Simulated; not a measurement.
# Pb2Ti2O6, r2SCAN +U: a self-consistent calculation at fixed positions

Program: an electronic-structure code (development build), plane waves with its own PAW datasets. The cell matches entry 2107522 of the Crystallography Open Database, at 1.004 times its volume per atom.

## Input

Lengths are in Å, energies in eV and positions fractional. Keys for the starting density, mixing and convergence are left out.

```yaml
crystal:
  lattice:
    - [3.90998418, 0.0, 0.0]
    - [0.0, 3.90998418, 0.0]
    - [0.0, 0.0, 8.2934567]
  atoms:
    - { symbol: Pb, position: [0.0, 0.0, 0.0] }
    - { symbol: Pb, position: [0.0, 0.0, 0.5] }
    - { symbol: Ti, position: [0.5, 0.5, 0.2684] }
    - { symbol: Ti, position: [0.5, 0.5, 0.7684] }
    - { symbol: O, position: [0.5, 0.5, 0.055] }
    - { symbol: O, position: [0.5, 0.5, 0.555] }
    - { symbol: O, position: [0.5, 0.0, 0.3045] }
    - { symbol: O, position: [0.5, 0.0, 0.8045] }
    - { symbol: O, position: [0.0, 0.5, 0.3045] }
    - { symbol: O, position: [0.0, 0.5, 0.8045] }
kpoints:
  mp_grid: { grid: [5, 5, 2], shift: [0.0, 0.0, 0.5] }
magnetization:
  spin_polarized: true
scf:
  occupations: { method: gaussian, width: 0.1118 }
hamiltonian:
  pseudopotentials: { kind: paw }
  xc: r2scan
  hubbard:
    projectors: all-electron-ortho-atomic
    sites: [{ species: Ti, l: d, u_eff: 1.7 }]
total_charge: -2
basis:
  ecutwfc: 500
```

## Result

- Free energy: -32242.6245 eV per cell, -3224.2625 eV per atom (its zero depends on the PAW datasets)
- Energy extrapolated to zero smearing: -32242.6203 eV per cell
- Valence electrons: 90
- k-points at the start of the run: 6
- Spin: collinear
- Total spin moment of the cell: about 2.0 μB

Electrons near each atom are the smooth valence density's integral over a sphere (radii in Å: Pb 1.40, Ti 1.40, O 0.95). The spheres may overlap, only waves up to 11 Å⁻¹ are summed, and the values aren't ionic charges. The spin moments are the program's own, from other spheres that don't overlap.

| Atom | Electrons | Spin moment, μB |
|---|---|---|
| Pb 1 | 11.96 | 0.03 |
| Pb 2 | 11.96 | 0.03 |
| Ti 3 | 12.29 | 0.56 |
| Ti 4 | 12.29 | 0.56 |
| O 5 | 5.82 | -0.02 |
| O 6 | 5.82 | -0.02 |
| O 7 | 5.81 | 0.01 |
| O 8 | 5.81 | 0.01 |
| O 9 | 5.81 | 0.01 |
| O 10 | 5.81 | 0.01 |

Long-wave Fourier components of the smooth valence density, as its integral over the cell times exp(-iG·r), in electrons:

| h k l | d, Å | Re | Im |
|---|---|---|---|
| 0 0 2 | 4.147 | -6.40 | 10.6 |
| 0 1 0 | 3.910 | -8.92 | 0.00 |
| 1 0 0 | 3.910 | -8.92 | 0.00 |
| 0 1 2 | 2.845 | 21.0 | 2.37 |
| 0 1 -2 | 2.845 | 21.0 | -2.37 |
| 1 0 2 | 2.845 | 21.0 | 2.37 |
| 1 0 -2 | 2.845 | 21.0 | -2.37 |
| 1 1 0 | 2.765 | 18.6 | 0.00 |
| 1 -1 0 | 2.765 | 18.6 | 0.00 |
| 1 1 2 | 2.300 | 16.6 | -11.4 |
| 1 1 -2 | 2.300 | 16.6 | 11.4 |
| 1 -1 2 | 2.300 | 16.6 | -11.4 |
| 1 -1 -2 | 2.300 | 16.6 | 11.4 |
| 0 0 4 | 2.073 | 22.2 | -23.9 |

This state isn't known to be the ground state.
